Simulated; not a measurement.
# Sn2Rb4Au7, r2SCAN: a self-consistent calculation at fixed positions

Program: an electronic-structure code (development build), plane waves with its own PAW datasets. The cell is strained, with displaced atoms. It was generated, and needn't be a real material.

## Input

Lengths are in Å, energies in eV and positions fractional. Keys for the starting density, mixing and convergence are left out.

```yaml
crystal:
  lattice:
    - [6.825532, -0.003056, 0.001273]
    - [-3.415413, 5.91637, -0.005533]
    - [-3.411834, 1.96508, 9.722677]
  atoms:
    - { symbol: Sn, position: [0.476246, 0.548578, 0.361443] }
    - { symbol: Sn, position: [0.553356, 0.44661, 0.653468] }
    - { symbol: Rb, position: [0.77717, 0.180974, 0.42772] }
    - { symbol: Rb, position: [0.175737, 0.811015, 0.55696] }
    - { symbol: Au, position: [0.002591, 0.032251, 0.004428] }
    - { symbol: Au, position: [0.807132, 0.228535, 0.75531] }
    - { symbol: Au, position: [0.783194, 0.801176, 0.772435] }
    - { symbol: Au, position: [0.214996, 0.22572, 0.778851] }
    - { symbol: Au, position: [0.191721, 0.763209, 0.236948] }
    - { symbol: Au, position: [0.810275, 0.810534, 0.244147] }
    - { symbol: Au, position: [0.208322, 0.19228, 0.22438] }
    - { symbol: Rb, position: [0.699864, 0.319429, 0.064017] }
    - { symbol: Rb, position: [0.329866, 0.699703, 0.957061] }
kpoints:
  mp_grid: { grid: [3, 3, 2], shift: [0.5, 0.0, 0.5] }
magnetization:
  spin_polarized: false
scf:
  occupations: { method: fermi_dirac, width: 0.0117 }
  lower_state_search: "off"
hamiltonian:
  pseudopotentials: { kind: paw }
  xc: r2scan
basis:
  ecutwfc: 500
```

## Result

- Free energy: -117338.2889 eV per cell, -9026.0222 eV per atom (its zero depends on the PAW datasets)
- Energy extrapolated to zero smearing: -117338.2878 eV per cell
- Valence electrons: 197
- k-points at the start of the run: 9
- Spin: not polarised

Electrons near each atom are the smooth valence density's integral over a sphere (radii in Å: Sn 1.40, Rb 1.40, Au 1.40). The spheres may overlap, only waves up to 11 Å⁻¹ are summed, and the values aren't ionic charges.

| Atom | Electrons |
|---|---|
| Sn 1 | 12.38 |
| Sn 2 | 12.43 |
| Rb 3 | 7.46 |
| Rb 4 | 7.46 |
| Au 5 | 17.91 |
| Au 6 | 17.92 |
| Au 7 | 17.87 |
| Au 8 | 17.90 |
| Au 9 | 17.84 |
| Au 10 | 17.97 |
| Au 11 | 17.96 |
| Rb 12 | 7.46 |
| Rb 13 | 7.45 |

Long-wave Fourier components of the smooth valence density, as its integral over the cell times exp(-iG·r), in electrons:

| h k l | d, Å | Re | Im |
|---|---|---|---|
| 0 0 1 | 9.725 | 14.0 | -1.66 |
| 0 1 0 | 5.799 | 17.5 | -3.90 |
| 1 -1 -1 | 5.795 | 20.2 | 4.96 |
| 1 0 0 | 5.792 | 21.7 | 2.48 |
| 1 -1 0 | 5.483 | 52.0 | 1.96 |
| 1 0 -1 | 5.478 | 50.2 | -1.19 |
| 0 1 1 | 5.478 | 52.1 | -9.16 |
| 0 0 2 | 4.862 | -63.1 | 1.51 |
| 0 1 -1 | 4.598 | -7.10 | -0.79 |
| 1 -1 -2 | 4.591 | -9.26 | -3.53 |
| 1 0 1 | 4.590 | -2.66 | -7.93 |
| 1 -1 1 | 4.156 | 1.87 | 5.41 |
| 1 0 -2 | 4.153 | -4.30 | 0.12 |
| 0 1 2 | 4.151 | -4.78 | -0.82 |

This state isn't known to be the ground state.
